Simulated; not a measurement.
# Se2CrCsBe, a composed functional: a self-consistent calculation at fixed positions

Program: an electronic-structure code (development build), plane waves with its own PAW datasets. The cell is a crystal's, with a point defect. It was generated, and needn't be a real material.

## Input

Lengths are in Å, energies in eV and positions fractional. Keys for the starting density, mixing and convergence are left out.

```yaml
crystal:
  lattice:
    - [0.017081, 3.998523, 0.003932]
    - [3.480466, -1.984467, -0.001809]
    - [-1.153144, 1.98669, -7.817746]
  atoms:
    - { symbol: Se, position: [0.774702, 0.723839, 0.183063] }
    - { symbol: Se, position: [0.220212, 0.264241, 0.819149] }
    - { symbol: Cr, position: [0.50295, 0.007438, 0.001294] }
    - { symbol: Cs, position: [0.994064, 0.508901, 0.497397] }
    - { symbol: Be, position: [0.110952, 0.320792, 0.071828] }
kpoints:
  mp_grid: { grid: [3, 3, 2], shift: [0, 0, 0] }
magnetization:
  spin_polarized: false
scf:
  occupations: { method: fermi_dirac, width: 0.1345 }
hamiltonian:
  pseudopotentials: { kind: paw }
  xc:
    exchange: pbe
    correlation: pbe
    exx: { coeff: 0.261, omega: 0.249 }
basis:
  ecutwfc: 420
```

## Result

The hybrid ran on the mesh above. Its free energy and density were then corrected to a 5×5×3 mesh, by adding the change that a PBE run showed between the two meshes.

- Free energy: -20087.0426 eV per cell, -4017.4085 eV per atom (its zero depends on the PAW datasets)
- Valence electrons: 57
- k-points at the start of the run: 10
- Spin: not polarised

Electrons near each atom are the smooth valence density's integral over a sphere (radii in Å: Se 1.40, Cr 1.40, Cs 1.40, Be 1.31). The spheres may overlap, only waves up to 11 Å⁻¹ are summed, and the values aren't ionic charges.

| Atom | Electrons |
|---|---|
| Se 1 | 15.16 |
| Se 2 | 15.24 |
| Cr 3 | 13.26 |
| Cs 4 | 6.72 |
| Be 5 | 2.47 |

Long-wave Fourier components of the smooth valence density, as its integral over the cell times exp(-iG·r), in electrons:

| h k l | d, Å | Re | Im |
|---|---|---|---|
| 0 0 1 | 7.820 | 19.7 | -0.98 |
| 0 0 2 | 3.910 | -0.66 | -0.44 |
| 0 1 0 | 3.451 | 3.10 | -1.10 |
| 1 0 0 | 3.445 | -1.74 | -0.08 |
| 1 -1 1 | 3.419 | -2.89 | 0.69 |
| 0 1 -1 | 3.344 | -8.59 | -2.38 |
| 1 0 1 | 3.337 | 9.23 | -0.36 |
| 1 -1 0 | 3.317 | 8.84 | -0.42 |
| 0 1 1 | 2.999 | 30.5 | -0.58 |
| 1 0 -1 | 2.996 | -29.8 | -0.60 |
| 1 -1 2 | 2.975 | -30.2 | 0.50 |
| 0 1 -2 | 2.800 | -7.18 | -1.19 |
| 1 0 2 | 2.794 | 6.74 | 0.09 |
| 1 -1 -1 | 2.785 | 7.27 | 0.10 |

This state isn't known to be the ground state.
